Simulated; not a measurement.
# Cd2Ge2Li2, PBE: a self-consistent calculation at fixed positions

Program: an electronic-structure code (development build), plane waves with its own PAW datasets. The cell is a known structure type with other elements put in, at an estimated volume. It was generated, and needn't be a real material.

## Input

Lengths are in Å, energies in eV and positions fractional. Keys for the starting density, mixing and convergence are left out.

```yaml
crystal:
  lattice:
    - [4.420769, 0.0, 0.0]
    - [-2.210385, 3.828503, 0.0]
    - [0.0, 0.0, 7.182294]
  atoms:
    - { symbol: Cd, position: [0.3333, 0.6667, 0.059] }
    - { symbol: Cd, position: [0.6666, 0.3333, 0.559] }
    - { symbol: Ge, position: [0.3333, 0.6667, 0.444] }
    - { symbol: Ge, position: [0.6666, 0.3333, 0.944] }
    - { symbol: Li, position: [0.0, 0.0, 0.247] }
    - { symbol: Li, position: [0.0, 0.0, 0.747] }
kpoints:
  mp_grid: { grid: [5, 5, 3], shift: [0.0, 0.0, 0.0] }
magnetization:
  spin_polarized: false
scf:
  occupations: { method: fermi_dirac }
  lower_state_search: "off"
hamiltonian:
  pseudopotentials: { kind: paw }
  xc: pbe
basis:
  ecutwfc: 420
```

## Result

- Free energy: -25508.9174 eV per cell, -4251.4862 eV per atom (its zero depends on the PAW datasets)
- Energy extrapolated to zero smearing: -25508.8676 eV per cell
- Valence electrons: 74
- k-points at the start of the run: 24
- Spin: not polarised

Electrons near each atom are the smooth valence density's integral over a sphere (radii in Å: Cd 1.40, Ge 1.40, Li 1.40). The spheres may overlap, only waves up to 11 Å⁻¹ are summed, and the values aren't ionic charges.

| Atom | Electrons |
|---|---|
| Cd 1 | 18.83 |
| Cd 2 | 18.83 |
| Ge 3 | 12.88 |
| Ge 4 | 12.88 |
| Li 5 | 2.53 |
| Li 6 | 2.53 |

Long-wave Fourier components of the smooth valence density, as its integral over the cell times exp(-iG·r), in electrons:

| h k l | d, Å | Re | Im |
|---|---|---|---|
| 0 1 0 | 3.829 | -22.2 | 0.00 |
| 1 0 0 | 3.829 | -22.2 | -0.01 |
| 1 -1 0 | 3.829 | -22.2 | -0.01 |
| 0 0 2 | 3.591 | 34.2 | -6.61 |
| 0 1 1 | 3.378 | 15.2 | 6.60 |
| 0 1 -1 | 3.378 | -15.2 | 6.60 |
| 1 -1 1 | 3.378 | 15.2 | 6.61 |
| 1 -1 -1 | 3.378 | -15.2 | 6.60 |
| 1 0 1 | 3.378 | -15.2 | -6.61 |
| 1 0 -1 | 3.378 | 15.2 | -6.60 |
| 0 1 2 | 2.619 | -19.0 | 2.34 |
| 0 1 -2 | 2.619 | -19.0 | -2.34 |
| 1 0 2 | 2.619 | -19.0 | 2.33 |
| 1 0 -2 | 2.619 | -19.0 | -2.34 |

This state isn't known to be the ground state.
